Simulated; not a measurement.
# Sr4Sn4H4Ga3W, r2SCAN: a self-consistent calculation at fixed positions

Program: an electronic-structure code (development build), plane waves with its own PAW datasets. The cell is a crystal's, with a point defect. It was generated, and needn't be a real material.

## Input

Lengths are in Å, energies in eV and positions fractional. Keys for the starting density, mixing and convergence are left out.

```yaml
crystal:
  lattice:
    - [2.19425, 4.016626, -5.269388]
    - [-4.580361, 7.91631, -0.170298]
    - [4.54666, -0.133314, 5.237977]
  atoms:
    - { symbol: Sr, position: [0.001379, 0.005006, 0.972641] }
    - { symbol: Sr, position: [0.974967, 0.534931, 0.003347] }
    - { symbol: Sr, position: [0.493495, 0.251423, 0.504978] }
    - { symbol: Sr, position: [0.517957, 0.729885, 0.474796] }
    - { symbol: Sn, position: [0.464412, 0.118608, 0.89826] }
    - { symbol: Sn, position: [0.459133, 0.613172, 0.883756] }
    - { symbol: Sn, position: [0.949986, 0.369502, 0.406852] }
    - { symbol: Sn, position: [0.969296, 0.861052, 0.386753] }
    - { symbol: H, position: [0.379252, 0.489942, 0.331057] }
    - { symbol: H, position: [0.360405, 0.986966, 0.31972] }
    - { symbol: H, position: [0.839161, 0.262693, 0.791512] }
    - { symbol: H, position: [0.899779, 0.740501, 0.865847] }
    - { symbol: Ga, position: [0.003942, 0.146585, 0.640691] }
    - { symbol: Ga, position: [0.000543, 0.652293, 0.625709] }
    - { symbol: Ga, position: [0.561061, 0.394574, 0.131289] }
    - { symbol: W, position: [0.519456, 0.88831, 0.15171] }
kpoints:
  mp_grid: { grid: [3, 2, 3], shift: [0.0, 0.0, 0.5] }
magnetization:
  spin_polarized: false
scf:
  occupations: { method: fermi_dirac, width: 0.12 }
  lower_state_search: "off"
hamiltonian:
  pseudopotentials: { kind: paw }
  xc: r2scan
basis:
  ecutwfc: 500
```

## Result

- Free energy: -60209.3376 eV per cell, -3763.0836 eV per atom (its zero depends on the PAW datasets)
- Energy extrapolated to zero smearing: -60209.1769 eV per cell
- Valence electrons: 153
- k-points at the start of the run: 10
- Spin: not polarised

Electrons near each atom are the smooth valence density's integral over a sphere (radii in Å: Sr 1.40, Sn 1.40, H 0.66, Ga 1.40, W 1.40). The spheres may overlap, only waves up to 11 Å⁻¹ are summed, and the values aren't ionic charges.

| Atom | Electrons |
|---|---|
| Sr 1 | 8.02 |
| Sr 2 | 8.02 |
| Sr 3 | 8.01 |
| Sr 4 | 8.06 |
| Sn 5 | 12.28 |
| Sn 6 | 12.39 |
| Sn 7 | 12.38 |
| Sn 8 | 12.34 |
| H 9 | 0.62 |
| H 10 | 0.73 |
| H 11 | 0.67 |
| H 12 | 0.66 |
| Ga 13 | 12.11 |
| Ga 14 | 12.06 |
| Ga 15 | 12.04 |
| W 16 | 12.38 |

Long-wave Fourier components of the smooth valence density, as its integral over the cell times exp(-iG·r), in electrons:

| h k l | d, Å | Re | Im |
|---|---|---|---|
| 0 1 0 | 8.257 | -1.46 | 2.69 |
| 1 0 0 | 6.257 | 0.46 | 7.51 |
| 0 0 1 | 6.209 | -1.45 | -0.14 |
| 1 1 0 | 5.739 | 2.73 | -2.53 |
| 0 1 -1 | 5.731 | -2.21 | -0.03 |
| 1 1 -1 | 5.632 | 4.61 | -1.78 |
| 1 0 -1 | 5.208 | -42.6 | -13.4 |
| 1 -1 0 | 4.470 | 0.01 | -6.59 |
| 0 1 1 | 4.438 | 4.28 | 0.60 |
| 1 2 -1 | 4.244 | -1.38 | -3.30 |
| 0 2 0 | 4.129 | -2.77 | -4.44 |
| 0 2 -1 | 3.944 | -22.1 | -1.70 |
| 1 2 0 | 3.937 | -8.14 | -3.22 |
| 1 0 1 | 3.890 | -23.4 | 6.94 |

This state isn't known to be the ground state.
